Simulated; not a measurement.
# N2Ag2O2C2, PBE: a self-consistent calculation at fixed positions

Program: an electronic-structure code (development build), plane waves with its own PAW datasets. The cell is strained, with displaced atoms. It was generated, and needn't be a real material.

## Input

Lengths are in Å, energies in eV and positions fractional. Keys for the starting density, mixing and convergence are left out.

```yaml
crystal:
  lattice:
    - [5.450013, -0.018372, 0.073794]
    - [-0.02139, 6.403226, 0.056403]
    - [0.046059, 0.030237, 3.423684]
  atoms:
    - { symbol: "N", position: [0.789556, 0.24975, 0.211222] }
    - { symbol: "N", position: [0.221211, 0.758476, 0.773335] }
    - { symbol: Ag, position: [0.984773, 0.998545, 0.009367] }
    - { symbol: Ag, position: [0.997967, 0.512103, 0.97208] }
    - { symbol: O, position: [0.366517, 0.260395, 0.45202] }
    - { symbol: O, position: [0.618174, 0.759066, 0.557596] }
    - { symbol: C, position: [0.559239, 0.25497, 0.304737] }
    - { symbol: C, position: [0.423474, 0.742924, 0.670631] }
kpoints:
  mp_grid: { grid: [4, 3, 5], shift: [0.0, 0.5, 0.0] }
magnetization:
  spin_polarized: false
scf:
  occupations: { method: fermi_dirac }
  lower_state_search: "off"
hamiltonian:
  pseudopotentials: { kind: paw }
  xc: pbe
basis:
  ecutwfc: 420
```

## Result

- Free energy: -17581.9549 eV per cell, -2197.7444 eV per atom (its zero depends on the PAW datasets)
- Energy extrapolated to zero smearing: -17581.9549 eV per cell
- Valence electrons: 68
- k-points at the start of the run: 31
- Spin: not polarised

Electrons near each atom are the smooth valence density's integral over a sphere (radii in Å: N 1.02, Ag 1.40, O 0.95, C 1.06). The spheres may overlap, only waves up to 11 Å⁻¹ are summed, and the values aren't ionic charges.

| Atom | Electrons |
|---|---|
| N 1 | 5.22 |
| N 2 | 5.53 |
| Ag 3 | 18.06 |
| Ag 4 | 18.05 |
| O 5 | 6.03 |
| O 6 | 6.12 |
| C 7 | 5.48 |
| C 8 | 6.15 |

Long-wave Fourier components of the smooth valence density, as its integral over the cell times exp(-iG·r), in electrons:

| h k l | d, Å | Re | Im |
|---|---|---|---|
| 0 1 0 | 6.402 | 0.01 | 1.49 |
| 1 0 0 | 5.448 | 21.5 | 1.06 |
| 1 -1 0 | 4.164 | -2.89 | 0.76 |
| 1 1 0 | 4.135 | 3.26 | 2.26 |
| 0 0 1 | 3.422 | 17.7 | 1.85 |
| 0 2 0 | 3.201 | 5.43 | -0.33 |
| 0 1 1 | 3.041 | -13.3 | -2.13 |
| 0 1 -1 | 2.996 | 13.8 | 3.10 |
| 1 0 1 | 2.934 | 38.1 | 3.29 |
| 1 0 -1 | 2.863 | 25.7 | 1.01 |
| 1 -2 0 | 2.769 | 31.3 | 4.05 |
| 1 2 0 | 2.752 | 31.8 | -0.43 |
| 2 0 0 | 2.724 | 19.7 | 3.15 |
| 1 1 1 | 2.679 | 9.75 | -0.66 |

This state isn't known to be the ground state.
